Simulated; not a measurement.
# YKSe2, a composed functional: a self-consistent calculation at fixed positions

Program: an electronic-structure code (development build), plane waves with its own PAW datasets. The cell is a known structure type with other elements put in, then strained and with its atoms displaced. It was generated, and needn't be a real material.

## Input

Lengths are in Å, energies in eV and positions fractional. Keys for the starting density, mixing and convergence are left out.

```yaml
crystal:
  lattice:
    - [4.22136, 0.061077, 0.027793]
    - [-2.057786, 3.51998, -0.100001]
    - [0.015149, -2.547354, 7.215243]
  atoms:
    - { symbol: "Y", position: [0.467418, 0.982131, 0.50203] }
    - { symbol: K, position: [0.005158, 0.997281, 0.995659] }
    - { symbol: Se, position: [0.222982, 0.448536, 0.699032] }
    - { symbol: Se, position: [0.746013, 0.527346, 0.302016] }
kpoints:
  mp_grid: { grid: [5, 5, 3], shift: [0.5, 0.5, 0.0] }
magnetization:
  spin_polarized: false
scf:
  occupations: { method: methfessel_paxton, width: 0.0766 }
  lower_state_search: "off"
hamiltonian:
  pseudopotentials: { kind: paw }
  xc: { exchange: rpw86, correlation: none }
basis:
  ecutwfc: 420
```

## Result

- Free energy: -16289.4164 eV per cell, -4072.3541 eV per atom (its zero depends on the PAW datasets)
- Energy extrapolated to zero smearing: -16289.4164 eV per cell
- Valence electrons: 52
- k-points at the start of the run: 38
- Spin: not polarised

Electrons near each atom are the smooth valence density's integral over a sphere (radii in Å: Y 1.40, K 1.40, Se 1.40). The spheres may overlap, only waves up to 11 Å⁻¹ are summed, and the values aren't ionic charges.

| Atom | Electrons |
|---|---|
| Y 1 | 8.90 |
| K 2 | 7.89 |
| Se 3 | 15.26 |
| Se 4 | 15.23 |

Long-wave Fourier components of the smooth valence density, as its integral over the cell times exp(-iG·r), in electrons:

| h k l | d, Å | Re | Im |
|---|---|---|---|
| 0 0 1 | 7.151 | -10.9 | 0.35 |
| 1 0 0 | 3.614 | 1.45 | -1.30 |
| 0 0 2 | 3.575 | -7.41 | 0.28 |
| 0 1 -1 | 3.527 | 1.50 | -0.68 |
| 1 -1 0 | 3.510 | 3.85 | -0.76 |
| 1 0 -1 | 3.490 | -11.6 | -1.36 |
| 1 -1 1 | 3.434 | -12.0 | -0.07 |
| 0 1 0 | 3.318 | -11.3 | -0.97 |
| 0 1 -2 | 3.028 | 30.7 | 2.21 |
| 1 0 1 | 3.013 | 30.5 | 2.89 |
| 1 -1 -1 | 2.927 | 28.9 | 0.62 |
| 1 0 -2 | 2.809 | 11.4 | -0.34 |
| 1 -1 2 | 2.801 | 9.42 | -0.17 |
| 0 1 1 | 2.669 | 10.9 | 0.53 |

This state isn't known to be the ground state.
